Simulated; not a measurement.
# N4Ta4, PBE: a self-consistent calculation at fixed positions

Program: an electronic-structure code (development build), plane waves with its own PAW datasets. The cell is a known structure type with other elements put in, then strained and with its atoms displaced. It was generated, and needn't be a real material.

## Input

Lengths are in Å, energies in eV and positions fractional. Keys for the starting density, mixing and convergence are left out.

```yaml
crystal:
  lattice:
    - [4.167893, -0.009946, 0.00034]
    - [-0.009946, 4.183659, 0.000717]
    - [0.00034, 0.000717, 4.192799]
  atoms:
    - { symbol: "N", position: [0.502522, 0.034209, 0.965549] }
    - { symbol: "N", position: [0.998777, 0.990887, 0.497919] }
    - { symbol: "N", position: [0.998733, 0.506332, 0.999961] }
    - { symbol: "N", position: [0.488536, 0.485322, 0.521596] }
    - { symbol: Ta, position: [0.002854, 0.016751, 0.004736] }
    - { symbol: Ta, position: [0.034515, 0.477877, 0.521157] }
    - { symbol: Ta, position: [0.477378, 0.517592, 0.012402] }
    - { symbol: Ta, position: [0.4878, 0.025368, 0.500626] }
kpoints:
  mp_grid: { grid: [4, 4, 4], shift: [0.5, 0.0, 0.5] }
magnetization:
  spin_polarized: false
scf:
  occupations: { method: fermi_dirac }
  lower_state_search: "off"
hamiltonian:
  pseudopotentials: { kind: paw }
  xc: pbe
basis:
  ecutwfc: 420
```

## Result

- Free energy: -41267.7092 eV per cell, -5158.4637 eV per atom (its zero depends on the PAW datasets)
- Energy extrapolated to zero smearing: -41267.6570 eV per cell
- Valence electrons: 72
- k-points at the start of the run: 32
- Spin: not polarised

Electrons near each atom are the smooth valence density's integral over a sphere (radii in Å: N 1.02, Ta 1.40). The spheres may overlap, only waves up to 11 Å⁻¹ are summed, and the values aren't ionic charges.

| Atom | Electrons |
|---|---|
| N 1 | 5.43 |
| N 2 | 5.40 |
| N 3 | 5.42 |
| N 4 | 5.51 |
| Ta 5 | 12.32 |
| Ta 6 | 12.52 |
| Ta 7 | 12.36 |
| Ta 8 | 12.51 |

Long-wave Fourier components of the smooth valence density, as its integral over the cell times exp(-iG·r), in electrons:

| h k l | d, Å | Re | Im |
|---|---|---|---|
| 0 0 1 | 4.193 | -0.05 | 1.63 |
| 0 1 0 | 4.184 | -0.12 | -3.51 |
| 1 0 0 | 4.168 | -0.08 | -4.27 |
| 0 1 1 | 2.962 | 0.19 | 1.23 |
| 0 1 -1 | 2.961 | -0.60 | 1.87 |
| 1 -1 0 | 2.960 | 0.44 | 1.93 |
| 1 0 1 | 2.956 | 0.45 | 1.08 |
| 1 0 -1 | 2.956 | 0.18 | 1.25 |
| 1 1 0 | 2.946 | 0.02 | 2.12 |
| 1 -1 -1 | 2.418 | 8.04 | 2.06 |
| 1 -1 1 | 2.418 | 8.06 | -0.79 |
| 1 1 1 | 2.411 | 8.37 | -2.64 |
| 1 1 -1 | 2.410 | 8.90 | 0.29 |
| 0 0 2 | 2.096 | 24.1 | -1.46 |

This state isn't known to be the ground state.
